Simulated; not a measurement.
# Zr2Cr4, HSE06: a self-consistent calculation at fixed positions

Program: an electronic-structure code (development build), plane waves with its own PAW datasets. The cell is strained, with displaced atoms. It was generated, and needn't be a real material.

## Input

Lengths are in Å, energies in eV and positions fractional. Keys for the starting density, mixing and convergence are left out.

```yaml
crystal:
  lattice:
    - [0.15115, 3.590865, 3.614375]
    - [3.542621, 0.104925, 3.660601]
    - [3.647478, 3.741948, 6.8e-05]
  atoms:
    - { symbol: Zr, position: [0.989211, 0.000284, 0.000187] }
    - { symbol: Zr, position: [0.270016, 0.232879, 0.244359] }
    - { symbol: Cr, position: [0.611559, 0.629423, 0.654879] }
    - { symbol: Cr, position: [0.124343, 0.624422, 0.616681] }
    - { symbol: Cr, position: [0.615945, 0.63102, 0.128156] }
    - { symbol: Cr, position: [0.616662, 0.112005, 0.625202] }
kpoints:
  mp_grid: { grid: [3, 3, 3], shift: [0, 0, 0] }
magnetization:
  spin_polarized: false
scf:
  occupations: { method: fermi_dirac }
hamiltonian:
  pseudopotentials: { kind: paw }
  xc: hse06
basis:
  ecutwfc: 420
```

## Result

The hybrid ran on the mesh above. Its free energy and density were then corrected to a 5×5×4 mesh, by adding the change that a PBE run showed between the two meshes.

- Free energy: -21873.7458 eV per cell, -3645.6243 eV per atom (its zero depends on the PAW datasets)
- Valence electrons: 80
- k-points at the start of the run: 14
- Spin: not polarised

Electrons near each atom are the smooth valence density's integral over a sphere (radii in Å: Zr 1.40, Cr 1.40). The spheres may overlap, only waves up to 11 Å⁻¹ are summed, and the values aren't ionic charges.

| Atom | Electrons |
|---|---|
| Zr 1 | 10.10 |
| Zr 2 | 10.08 |
| Cr 3 | 13.71 |
| Cr 4 | 13.74 |
| Cr 5 | 13.69 |
| Cr 6 | 13.75 |

Long-wave Fourier components of the smooth valence density, as the integral over the cell of the density times exp(-iG·r), in electrons:

| h k l | d, Å | Re | Im |
|---|---|---|---|
| 1 1 1 | 4.244 | -5.37 | -9.86 |
| 0 0 1 | 4.242 | -6.44 | 8.59 |
| 0 1 0 | 4.077 | -5.80 | 8.97 |
| 1 0 0 | 4.008 | -10.2 | 6.81 |
| 1 1 0 | 3.637 | -0.70 | 0.52 |
| 1 0 1 | 3.607 | -1.52 | 1.17 |
| 0 1 1 | 3.513 | -1.81 | -0.81 |
| 1 1 2 | 2.612 | 10.1 | 5.46 |
| 0 1 -1 | 2.578 | 9.56 | 0.70 |
| 1 2 1 | 2.544 | 9.67 | 0.67 |
| 2 1 1 | 2.544 | 9.25 | 1.99 |
| 1 0 -1 | 2.510 | 8.90 | 1.97 |
| 1 -1 0 | 2.431 | 8.58 | 1.18 |
| 1 0 2 | 2.221 | 15.8 | 12.4 |

This state isn't known to be the ground state. Spin polarisation was switched off, and a magnetic state may lie much lower.
